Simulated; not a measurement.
# Cs2Fe4S6, r2SCAN: a self-consistent calculation at fixed positions

Program: an electronic-structure code (development build), plane waves with its own PAW datasets. The cell is strained, with displaced atoms. It was generated, and needn't be a real material.

## Input

Lengths are in Å, energies in eV and positions fractional. Keys for the starting density, mixing and convergence are left out.

```yaml
crystal:
  lattice:
    - [4.75872, 5.788938, -0.00517]
    - [4.752953, -5.784198, 0.002835]
    - [0.001345, 0.003789, -5.476455]
  atoms:
    - { symbol: Cs, position: [0.66787, 0.334524, 0.754297] }
    - { symbol: Cs, position: [0.336425, 0.663692, 0.245981] }
    - { symbol: Fe, position: [0.860015, 0.848723, 0.004998] }
    - { symbol: Fe, position: [0.13894, 0.141122, 0.498192] }
    - { symbol: Fe, position: [0.142279, 0.138211, 0.000372] }
    - { symbol: Fe, position: [0.858943, 0.857637, 0.503395] }
    - { symbol: S, position: [0.113928, 0.889694, 0.748249] }
    - { symbol: S, position: [0.886054, 0.114924, 0.253245] }
    - { symbol: S, position: [0.622691, 0.834431, 0.755654] }
    - { symbol: S, position: [0.376258, 0.167994, 0.251718] }
    - { symbol: S, position: [0.834684, 0.619707, 0.253388] }
    - { symbol: S, position: [0.164259, 0.383227, 0.745536] }
kpoints:
  mp_grid: { grid: [3, 3, 4], shift: [0.0, 0.0, 0.5] }
magnetization:
  spin_polarized: false
scf:
  occupations: { method: fermi_dirac, width: 0.058 }
  lower_state_search: "off"
hamiltonian:
  pseudopotentials: { kind: paw }
  xc: r2scan
basis:
  ecutwfc: 500
```

## Result

- Free energy: -34756.3087 eV per cell, -2896.3591 eV per atom (its zero depends on the PAW datasets)
- Energy extrapolated to zero smearing: -34756.2586 eV per cell
- Valence electrons: 118
- k-points at the start of the run: 18
- Spin: not polarised

Electrons near each atom are the smooth valence density's integral over a sphere (radii in Å: Cs 1.40, Fe 1.40, S 1.32). The spheres may overlap, only waves up to 11 Å⁻¹ are summed, and the values aren't ionic charges.

| Atom | Electrons |
|---|---|
| Cs 1 | 6.68 |
| Cs 2 | 6.68 |
| Fe 3 | 15.93 |
| Fe 4 | 15.97 |
| Fe 5 | 15.90 |
| Fe 6 | 15.94 |
| S 7 | 5.44 |
| S 8 | 5.38 |
| S 9 | 5.34 |
| S 10 | 5.36 |
| S 11 | 5.38 |
| S 12 | 5.31 |

Long-wave Fourier components of the smooth valence density, as the integral over the cell of the density times exp(-iG·r), in electrons:

| h k l | d, Å | Re | Im |
|---|---|---|---|
| 1 0 0 | 7.352 | 36.4 | 0.07 |
| 0 1 0 | 7.345 | 35.2 | 0.70 |
| 1 -1 0 | 5.787 | 57.2 | -1.09 |
| 0 0 1 | 5.476 | 0.06 | -0.31 |
| 1 1 0 | 4.756 | -8.79 | -0.39 |
| 1 0 1 | 4.394 | -2.87 | -0.18 |
| 0 1 -1 | 4.391 | -2.46 | 0.89 |
| 0 1 1 | 4.389 | 1.57 | 0.73 |
| 1 0 -1 | 4.389 | 1.73 | -0.02 |
| 1 -1 1 | 3.980 | 0.53 | -1.76 |
| 1 -1 -1 | 3.975 | -0.91 | -0.69 |
| 2 0 0 | 3.676 | -16.1 | 0.10 |
| 0 2 0 | 3.672 | -17.2 | -0.57 |
| 1 1 1 | 3.592 | -0.51 | -0.12 |

This state isn't known to be the ground state. Spin polarisation was switched off, and a magnetic state may lie much lower.
